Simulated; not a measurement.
# HfF6Rb2, a composed functional: a self-consistent calculation at fixed positions

Program: an electronic-structure code (development build), plane waves with its own PAW datasets. The cell is a slab in vacuum. It was generated, and needn't be a real material.

## Input

Lengths are in Å, energies in eV and positions fractional. Keys for the starting density, mixing and convergence are left out.

```yaml
crystal:
  lattice:
    - [4.832046, 0.0, 0.0]
    - [-0.001715, 6.172463, 0.0]
    - [0.0, 0.0, 12.589156]
  atoms:
    - { symbol: Hf, position: [0.009565, 0.75896, 0.215721] }
    - { symbol: F, position: [0.204943, 0.99848, 0.142476] }
    - { symbol: F, position: [0.215706, 0.756461, 0.351956] }
    - { symbol: F, position: [0.206786, 0.497547, 0.141811] }
    - { symbol: F, position: [0.808461, 0.500005, 0.282614] }
    - { symbol: F, position: [0.802646, 0.006116, 0.280956] }
    - { symbol: F, position: [0.784585, 0.746773, 0.068329] }
    - { symbol: Rb, position: [0.68801, 0.252249, 0.073123] }
    - { symbol: Rb, position: [0.329004, 0.251619, 0.353661] }
kpoints:
  mp_grid: { grid: [4, 3, 1], shift: [0.5, 0.5, 0.0] }
magnetization:
  spin_polarized: false
scf:
  occupations: { method: fermi_dirac }
  lower_state_search: "off"
hamiltonian:
  pseudopotentials: { kind: paw }
  xc: { exchange: { rpw86: 0.14, b88: 0.86 }, correlation: pbe }
basis:
  ecutwfc: 420
```

## Result

- Free energy: -27205.4862 eV per cell, -3022.8318 eV per atom (its zero depends on the PAW datasets)
- Energy extrapolated to zero smearing: -27205.4862 eV per cell
- Valence electrons: 86
- k-points at the start of the run: 6
- Spin: not polarised

Electrons near each atom are the smooth valence density's integral over a sphere (radii in Å: Hf 1.40, F 0.96, Rb 1.40). The spheres may overlap, only waves up to 11 Å⁻¹ are summed, and the values aren't ionic charges.

| Atom | Electrons |
|---|---|
| Hf 1 | 24.34 |
| F 2 | 6.74 |
| F 3 | 6.73 |
| F 4 | 6.71 |
| F 5 | 6.73 |
| F 6 | 6.74 |
| F 7 | 6.69 |
| Rb 8 | 7.44 |
| Rb 9 | 7.44 |

Long-wave Fourier components of the smooth valence density, as its integral over the cell times exp(-iG·r), in electrons:

| h k l | d, Å | Re | Im |
|---|---|---|---|
| 0 0 1 | 12.589 | 16.1 | -68.1 |
| 0 0 2 | 6.295 | -31.2 | -15.0 |
| 0 1 0 | 6.173 | 1.19 | 22.0 |
| 0 1 1 | 5.542 | 21.0 | 3.64 |
| 0 1 -1 | 5.542 | -21.1 | 6.17 |
| 1 0 0 | 4.832 | 26.8 | -1.24 |
| 1 0 1 | 4.511 | 2.74 | -18.5 |
| 1 0 -1 | 4.511 | 9.10 | 33.1 |
| 0 1 2 | 4.407 | 7.03 | -18.3 |
| 0 1 -2 | 4.407 | -9.69 | -17.8 |
| 0 0 3 | 4.196 | -2.11 | 4.77 |
| 1 0 2 | 3.833 | -20.2 | -7.52 |
| 1 0 -2 | 3.833 | -24.8 | 13.3 |
| 1 -1 0 | 3.805 | -0.55 | -27.0 |

This state isn't known to be the ground state.
